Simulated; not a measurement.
# Cu2O6C2H4, a composed functional: a self-consistent calculation at fixed positions

Program: an electronic-structure code (development build), plane waves with its own PAW datasets. The cell is a slab in vacuum. It was generated, and needn't be a real material.

## Input

Lengths are in Å, energies in eV and positions fractional. Keys for the starting density, mixing and convergence are left out.

```yaml
crystal:
  lattice:
    - [7.157267, 0.0, 0.0]
    - [-0.123493, -5.949573, 0.0]
    - [0.0, 0.0, 15.136965]
  atoms:
    - { symbol: Cu, position: [0.427885, 0.51162, 0.152943] }
    - { symbol: Cu, position: [0.43113, 0.012478, 0.154069] }
    - { symbol: O, position: [0.404401, 0.75455, 0.07189] }
    - { symbol: O, position: [0.535849, 0.251108, 0.029777] }
    - { symbol: O, position: [0.162278, 0.447724, 0.137801] }
    - { symbol: O, position: [0.688499, 0.948001, 0.167726] }
    - { symbol: O, position: [0.685583, 0.572573, 0.167875] }
    - { symbol: O, position: [0.163985, 0.072364, 0.136673] }
    - { symbol: C, position: [0.087379, 0.259425, 0.135556] }
    - { symbol: C, position: [0.76281, 0.76312, 0.172088] }
    - { symbol: H, position: [0.939487, 0.262241, 0.131003] }
    - { symbol: H, position: [0.910861, 0.762968, 0.172007] }
    - { symbol: H, position: [0.286946, 0.75272, 0.058773] }
    - { symbol: H, position: [0.660057, 0.254178, 0.041948] }
kpoints:
  mp_grid: { grid: [3, 3, 1], shift: [0.5, 0.5, 0.0] }
magnetization:
  spin_polarized: false
scf:
  occupations: { method: fermi_dirac }
  lower_state_search: "off"
hamiltonian:
  pseudopotentials: { kind: paw }
  xc: { exchange: r2scan, correlation: pbe }
basis:
  ecutwfc: 500
```

## Result

- Free energy: -17232.4166 eV per cell, -1230.8869 eV per atom (its zero depends on the PAW datasets)
- Energy extrapolated to zero smearing: -17232.2623 eV per cell
- Valence electrons: 86
- k-points at the start of the run: 5
- Spin: not polarised

Electrons near each atom are the smooth valence density's integral over a sphere (radii in Å: Cu 1.40, O 0.95, C 1.06, H 0.66). The spheres may overlap, only waves up to 11 Å⁻¹ are summed, and the values aren't ionic charges.

| Atom | Electrons |
|---|---|
| Cu 1 | 18.83 |
| Cu 2 | 18.67 |
| O 3 | 5.94 |
| O 4 | 5.74 |
| O 5 | 6.04 |
| O 6 | 6.05 |
| O 7 | 6.02 |
| O 8 | 6.01 |
| C 9 | 5.75 |
| C 10 | 5.74 |
| H 11 | 0.92 |
| H 12 | 0.92 |
| H 13 | 1.38 |
| H 14 | 1.24 |

Long-wave Fourier components of the smooth valence density, as its integral over the cell times exp(-iG·r), in electrons:

| h k l | d, Å | Re | Im |
|---|---|---|---|
| 0 0 1 | 15.137 | 53.6 | -62.2 |
| 0 0 2 | 7.569 | -12.7 | -70.8 |
| 1 0 0 | 7.156 | -37.1 | -14.1 |
| 1 0 1 | 6.469 | -33.7 | 14.4 |
| 1 0 -1 | 6.469 | -14.5 | -35.7 |
| 0 1 0 | 5.950 | 0.21 | -0.20 |
| 0 1 1 | 5.537 | 2.38 | -2.29 |
| 0 1 -1 | 5.537 | -2.40 | -1.80 |
| 1 0 2 | 5.200 | -12.3 | 27.2 |
| 1 0 -2 | 5.200 | 17.3 | -29.7 |
| 0 0 3 | 5.046 | -53.4 | -25.1 |
| 0 1 2 | 4.677 | 0.86 | -4.91 |
| 0 1 -2 | 4.677 | -1.50 | -4.83 |
| 1 -1 0 | 4.622 | 5.69 | 5.78 |

This state isn't known to be the ground state.
